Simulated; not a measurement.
# N2Sb4, a composed functional: a self-consistent calculation at fixed positions

Program: an electronic-structure code (development build), plane waves with its own PAW datasets. The cell is a known structure type with other elements put in, then strained and with its atoms displaced. It was generated, and needn't be a real material.

## Input

Lengths are in Å, energies in eV and positions fractional. Keys for the starting density, mixing and convergence are left out.

```yaml
crystal:
  lattice:
    - [0.027431, 4.805969, 4.715724]
    - [4.685838, 0.015672, 4.727483]
    - [4.685345, 4.817236, 0.016165]
  atoms:
    - { symbol: "N", position: [0.007751, 0.024034, 0.993318] }
    - { symbol: "N", position: [0.235823, 0.28869, 0.216972] }
    - { symbol: Sb, position: [0.120093, 0.126405, 0.100197] }
    - { symbol: Sb, position: [0.6382, 0.161426, 0.086435] }
    - { symbol: Sb, position: [0.163415, 0.082838, 0.620717] }
    - { symbol: Sb, position: [0.143572, 0.633668, 0.131085] }
kpoints:
  mp_grid: { grid: [4, 4, 4], shift: [0.0, 0.5, 0.5] }
magnetization:
  spin_polarized: false
scf:
  occupations: { method: fermi_dirac, width: 0.0753 }
  lower_state_search: "off"
hamiltonian:
  pseudopotentials: { kind: paw }
  xc: { exchange: r2scan, correlation: pbesol }
basis:
  ecutwfc: 500
```

## Result

- Free energy: -26793.8773 eV per cell, -4465.6462 eV per atom (its zero depends on the PAW datasets)
- Energy extrapolated to zero smearing: -26793.8304 eV per cell
- Valence electrons: 70
- k-points at the start of the run: 32
- Spin: not polarised

Electrons near each atom are the smooth valence density's integral over a sphere (radii in Å: N 1.02, Sb 1.40). The spheres may overlap, only waves up to 11 Å⁻¹ are summed, and the values aren't ionic charges.

| Atom | Electrons |
|---|---|
| N 1 | 5.38 |
| N 2 | 5.03 |
| Sb 3 | 13.59 |
| Sb 4 | 13.16 |
| Sb 5 | 13.08 |
| Sb 6 | 13.36 |

Long-wave Fourier components of the smooth valence density, as its integral over the cell times exp(-iG·r), in electrons:

| h k l | d, Å | Re | Im |
|---|---|---|---|
| 1 1 1 | 5.483 | 25.1 | 17.6 |
| 0 1 0 | 5.459 | 21.0 | -21.1 |
| 0 0 1 | 5.458 | 25.3 | -18.4 |
| 1 0 0 | 5.441 | 19.7 | -23.9 |
| 1 0 1 | 4.804 | 1.12 | -1.31 |
| 1 1 0 | 4.713 | 6.12 | -0.86 |
| 0 1 1 | 4.672 | -0.47 | -0.69 |
| 2 1 1 | 3.366 | 6.85 | -5.60 |
| 0 1 -1 | 3.363 | 6.02 | -10.4 |
| 1 1 2 | 3.359 | 7.34 | -4.08 |
| 1 -1 0 | 3.340 | 6.04 | -3.56 |
| 1 2 1 | 3.328 | 6.65 | -0.75 |
| 1 0 -1 | 3.308 | 8.09 | 2.92 |
| 2 1 2 | 2.891 | -11.2 | 4.48 |

This state isn't known to be the ground state.
